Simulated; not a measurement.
# BAs, RPBE: a self-consistent calculation at fixed positions

Program: an electronic-structure code (development build), plane waves with its own PAW datasets. The cell is a known structure type with other elements put in, at an estimated volume, with no exact symmetry. It was generated, and needn't be a real material.

## Input

Lengths are in Å, energies in eV and positions fractional. Keys for the starting density, mixing and convergence are left out.

```yaml
crystal:
  lattice:
    - [0.05599596, 2.45838869, 2.50672731]
    - [2.49843297, 0.02638361, 2.53634067]
    - [2.50534255, 2.49491062, 0.01947403]
  atoms:
    - { symbol: B, position: [0.001328, 0.978915, 0.998054] }
    - { symbol: As, position: [0.544773, 0.472495, 0.511823] }
kpoints:
  mp_grid: { grid: [6, 6, 6], shift: [0.5, 0.5, 0.5] }
magnetization:
  spin_polarized: false
scf:
  occupations: { method: fermi_dirac }
  lower_state_search: "off"
hamiltonian:
  pseudopotentials: { kind: paw }
  xc: rpbe
basis:
  ecutwfc: 420
```

## Result

- Free energy: -5016.9475 eV per cell, -2508.4737 eV per atom (its zero depends on the PAW datasets)
- Energy extrapolated to zero smearing: -5016.9367 eV per cell
- Valence electrons: 18
- k-points at the start of the run: 108
- Spin: not polarised

Electrons near each atom are the smooth valence density's integral over a sphere (radii in Å: B 1.15, As 1.40). The spheres may overlap, only waves up to 11 Å⁻¹ are summed, and the values aren't ionic charges.

| Atom | Electrons |
|---|---|
| B 1 | 2.37 |
| As 2 | 13.88 |

Long-wave Fourier components of the smooth valence density, as its integral over the cell times exp(-iG·r), in electrons:

| h k l | d, Å | Re | Im |
|---|---|---|---|
| 1 1 1 | 2.906 | -8.41 | 1.96 |
| 0 0 1 | 2.876 | -8.48 | 0.74 |
| 0 1 0 | 2.864 | -8.36 | -1.51 |
| 1 0 0 | 2.820 | -8.04 | 2.66 |
| 1 1 0 | 2.511 | 9.57 | -0.83 |
| 0 1 1 | 2.473 | 9.43 | 0.97 |
| 1 0 1 | 2.463 | 8.90 | -2.98 |
| 1 2 1 | 1.780 | 6.48 | 0.00 |
| 1 1 2 | 1.768 | 6.20 | -1.55 |
| 0 1 -1 | 1.762 | 6.20 | 1.54 |
| 2 1 1 | 1.754 | 5.71 | -2.73 |
| 1 0 -1 | 1.745 | 6.20 | -1.27 |
| 1 -1 0 | 1.723 | 5.60 | -2.67 |
| 2 2 1 | 1.520 | -4.95 | 1.53 |

This state isn't known to be the ground state.
